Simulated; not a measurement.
# Bi2Fe2O2, CAM-B3LYP: a self-consistent calculation at fixed positions

Program: an electronic-structure code (development build), plane waves with its own PAW datasets. The cell is a known structure type with other elements put in, at an estimated volume. It was generated, and needn't be a real material.

## Input

Lengths are in Å, energies in eV and positions fractional. Keys for the starting density, mixing and convergence are left out.

```yaml
crystal:
  lattice:
    - [3.53593394, 0.0, 0.0]
    - [0.0, 3.53593394, 0.0]
    - [0.0, 0.0, 6.68772456]
  atoms:
    - { symbol: Bi, position: [0.25, 0.25, 0.32904] }
    - { symbol: Bi, position: [0.75, 0.75, 0.67096] }
    - { symbol: Fe, position: [0.75, 0.75, 0.1472], spin: 4.0 }
    - { symbol: Fe, position: [0.25, 0.25, 0.8528], spin: 4.0 }
    - { symbol: O, position: [0.75, 0.25, 0.5] }
    - { symbol: O, position: [0.25, 0.75, 0.5] }
kpoints:
  mp_grid: { grid: [5, 5, 3], shift: [0, 0, 0] }
magnetization:
  spin_polarized: true
scf:
  occupations: { method: fermi_dirac }
hamiltonian:
  pseudopotentials: { kind: paw }
  xc: cam_b3lyp
basis:
  ecutwfc: 420
```

## Result

- Free energy: -34963.6909 eV per cell, -5827.2818 eV per atom (its zero depends on the PAW datasets)
- Energy extrapolated to zero smearing: -34963.6907 eV per cell
- Valence electrons: 74
- k-points at the start of the run: 12
- Spin: collinear
- Total spin moment of the cell: about 5.8 μB

Electrons near each atom are the smooth valence density's integral over a sphere (radii in Å: Bi 1.40, Fe 1.40, O 0.95). The spheres may overlap, only waves up to 11 Å⁻¹ are summed, and the values aren't ionic charges. The spin moments are the program's own, from other spheres that don't overlap.

| Atom | Electrons | Spin moment, μB |
|---|---|---|
| Bi 1 | 13.28 | 0.01 |
| Bi 2 | 13.28 | 0.01 |
| Fe 3 | 15.39 | 2.88 |
| Fe 4 | 15.39 | 2.88 |
| O 5 | 5.99 | 0.02 |
| O 6 | 5.99 | 0.02 |

Long-wave Fourier components of the smooth valence density, as its integral over the cell times exp(-iG·r), in electrons:

| h k l | d, Å | Re | Im |
|---|---|---|---|
| 0 0 1 | 6.688 | -5.61 | 0.00 |
| 0 0 2 | 3.344 | -6.96 | 0.00 |
| 0 1 1 | 3.126 | 4.27 | 0.00 |
| 0 1 -1 | 3.126 | -4.27 | 0.00 |
| 1 0 1 | 3.126 | 4.21 | 0.00 |
| 1 0 -1 | 3.126 | -4.26 | 0.00 |
| 1 1 0 | 2.500 | -25.0 | 0.00 |
| 1 -1 0 | 2.500 | 25.0 | 0.00 |
| 0 1 2 | 2.429 | 29.4 | 0.00 |
| 0 1 -2 | 2.429 | -29.4 | 0.00 |
| 1 0 2 | 2.429 | 29.4 | 0.00 |
| 1 0 -2 | 2.429 | -29.4 | 0.00 |
| 1 1 1 | 2.342 | -13.7 | 0.00 |
| 1 1 -1 | 2.342 | -13.7 | 0.00 |

This state isn't known to be the ground state. A hybrid can settle in a wrong state on a partly filled d or f shell, so these values are doubtful.
